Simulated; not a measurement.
# FeF6Rb2K, r2SCAN: a self-consistent calculation at fixed positions

Program: an electronic-structure code (development build), plane waves with its own PAW datasets. The cell matches entry 1518173 of the Crystallography Open Database, at 0.993 times its volume per atom.

## Input

Lengths are in Å, energies in eV and positions fractional. Keys for the starting density, mixing and convergence are left out.

```yaml
crystal:
  lattice:
    - [0.0, 4.423329, 4.423329]
    - [4.423329, 0.0, 4.423329]
    - [4.423329, 4.423329, 0.0]
  atoms:
    - { symbol: Fe, position: [0.0, 0.0, 0.0] }
    - { symbol: F, position: [0.7843, 0.2157, 0.2157] }
    - { symbol: F, position: [0.2157, 0.7843, 0.2157] }
    - { symbol: F, position: [0.2157, 0.7843, 0.7843] }
    - { symbol: F, position: [0.7843, 0.2157, 0.7843] }
    - { symbol: F, position: [0.2157, 0.2157, 0.7843] }
    - { symbol: F, position: [0.7843, 0.7843, 0.2157] }
    - { symbol: Rb, position: [0.25, 0.25, 0.25] }
    - { symbol: Rb, position: [0.75, 0.75, 0.75] }
    - { symbol: K, position: [0.5, 0.5, 0.5] }
kpoints:
  mp_grid: { grid: [4, 4, 4], shift: [0.0, 0.0, 0.0] }
magnetization:
  spin_polarized: false
scf:
  occupations: { method: fermi_dirac }
  lower_state_search: "off"
hamiltonian:
  pseudopotentials: { kind: paw }
  xc: r2scan
basis:
  ecutwfc: 500
```

## Result

- Free energy: -17452.7666 eV per cell, -1745.2767 eV per atom (its zero depends on the PAW datasets)
- Energy extrapolated to zero smearing: -17452.6325 eV per cell
- Valence electrons: 85
- k-points at the start of the run: 8
- Spin: not polarised

Electrons near each atom are the smooth valence density's integral over a sphere (radii in Å: Fe 1.40, F 0.96, Rb 1.40, K 1.40). The spheres may overlap, only waves up to 11 Å⁻¹ are summed, and the values aren't ionic charges.

| Atom | Electrons |
|---|---|
| Fe 1 | 16.50 |
| F 2 | 6.73 |
| F 3 | 6.73 |
| F 4 | 6.73 |
| F 5 | 6.73 |
| F 6 | 6.73 |
| F 7 | 6.73 |
| Rb 8 | 7.44 |
| Rb 9 | 7.44 |
| K 10 | 7.93 |

Long-wave Fourier components of the smooth valence density, as its integral over the cell times exp(-iG·r), in electrons:

| h k l | d, Å | Re | Im |
|---|---|---|---|
| 0 0 1 | 5.108 | 15.1 | 0.00 |
| 0 1 0 | 5.108 | 15.1 | 0.00 |
| 1 0 0 | 5.108 | 15.1 | 0.00 |
| 1 1 1 | 5.108 | 15.1 | 0.00 |
| 0 1 1 | 4.423 | 21.7 | 0.00 |
| 1 0 1 | 4.423 | 21.7 | 0.00 |
| 1 1 0 | 4.423 | 21.7 | 0.00 |
| 0 1 -1 | 3.128 | 16.2 | 0.00 |
| 1 0 -1 | 3.128 | 16.2 | 0.00 |
| 1 1 2 | 3.128 | 16.2 | 0.00 |
| 1 2 1 | 3.128 | 16.2 | 0.00 |
| 1 -1 0 | 3.128 | 16.2 | 0.00 |
| 2 1 1 | 3.128 | 16.2 | 0.00 |
| 0 1 2 | 2.667 | 4.13 | 0.00 |

This state isn't known to be the ground state.
